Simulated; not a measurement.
# PtCoF6, r2SCAN +U: a self-consistent calculation at fixed positions

Program: an electronic-structure code (development build), plane waves with its own PAW datasets. The cell is strained, with displaced atoms. It was generated, and needn't be a real material.

## Input

Lengths are in Å, energies in eV and positions fractional. Keys for the starting density, mixing and convergence are left out.

```yaml
crystal:
  lattice:
    - [4.82641, -0.010045, 0.039675]
    - [-2.421904, 4.114277, -0.073587]
    - [0.042327, -2.796641, 4.560424]
  atoms:
    - { symbol: Pt, position: [0.963419, 0.983983, 0.992443] }
    - { symbol: Co, position: [0.508352, 0.981444, 0.489245] }
    - { symbol: F, position: [0.216072, 0.842873, 0.758936] }
    - { symbol: F, position: [0.898696, 0.099517, 0.696425] }
    - { symbol: F, position: [0.689704, 0.560395, 0.787885] }
    - { symbol: F, position: [0.754615, 0.055921, 0.222859] }
    - { symbol: F, position: [0.11152, 0.881543, 0.200475] }
    - { symbol: F, position: [0.34651, 0.467927, 0.217845] }
kpoints:
  mp_grid: { grid: [5, 5, 4], shift: [0.5, 0.0, 0.0] }
magnetization:
  spin_polarized: true
scf:
  occupations: { method: fermi_dirac }
hamiltonian:
  pseudopotentials: { kind: paw }
  xc: r2scan
  hubbard:
    projectors: all-electron-ortho-atomic
    sites: [{ species: Co, l: d, u_eff: 1.17 }]
basis:
  ecutwfc: 500
```

## Result

- Free energy: -22514.1189 eV per cell, -2814.2649 eV per atom (its zero depends on the PAW datasets)
- Energy extrapolated to zero smearing: -22514.1189 eV per cell
- Valence electrons: 77
- k-points at the start of the run: 51
- Spin: collinear
- Total spin moment of the cell: about 3.0 μB

Electrons near each atom are the smooth valence density's integral over a sphere (radii in Å: Pt 1.40, Co 1.39, F 0.96). The spheres may overlap, only waves up to 11 Å⁻¹ are summed, and the values aren't ionic charges. The spin moments are the program's own, from other spheres that don't overlap.

| Atom | Electrons | Spin moment, μB |
|---|---|---|
| Pt 1 | 21.18 | 0.03 |
| Co 2 | 16.83 | 2.50 |
| F 3 | 6.84 | 0.03 |
| F 4 | 6.81 | 0.05 |
| F 5 | 7.41 | 0.02 |
| F 6 | 7.21 | 0.03 |
| F 7 | 6.98 | 0.01 |
| F 8 | 6.92 | 0.05 |

Eigenvalues of the Hubbard occupation matrices (spin up; spin down):

- Co 2 3d: 0.99 0.99 1.00 1.00 1.00; 0.06 0.10 0.11 0.99 1.00

Long-wave Fourier components of the smooth valence density, as the integral over the cell of the density times exp(-iG·r), in electrons:

| h k l | d, Å | Re | Im |
|---|---|---|---|
| 0 0 1 | 4.523 | 3.46 | -0.29 |
| 1 0 0 | 3.973 | 4.08 | 4.05 |
| 0 1 -1 | 3.960 | 0.64 | 4.08 |
| 1 -1 0 | 3.955 | 4.15 | 5.02 |
| 1 -1 1 | 3.595 | 33.1 | -3.93 |
| 1 0 -1 | 3.541 | 29.1 | -3.26 |
| 0 1 0 | 3.475 | 31.5 | 7.08 |
| 0 1 -2 | 2.649 | 18.6 | 2.31 |
| 1 0 1 | 2.629 | 14.8 | 3.67 |
| 1 -1 -1 | 2.597 | 15.1 | -3.28 |
| 2 -1 0 | 2.413 | 8.68 | 1.82 |
| 1 -2 1 | 2.386 | 6.60 | -4.51 |
| 1 1 -1 | 2.378 | 4.76 | 1.90 |
| 1 -1 2 | 2.303 | -1.11 | 0.75 |

This state isn't known to be the ground state.
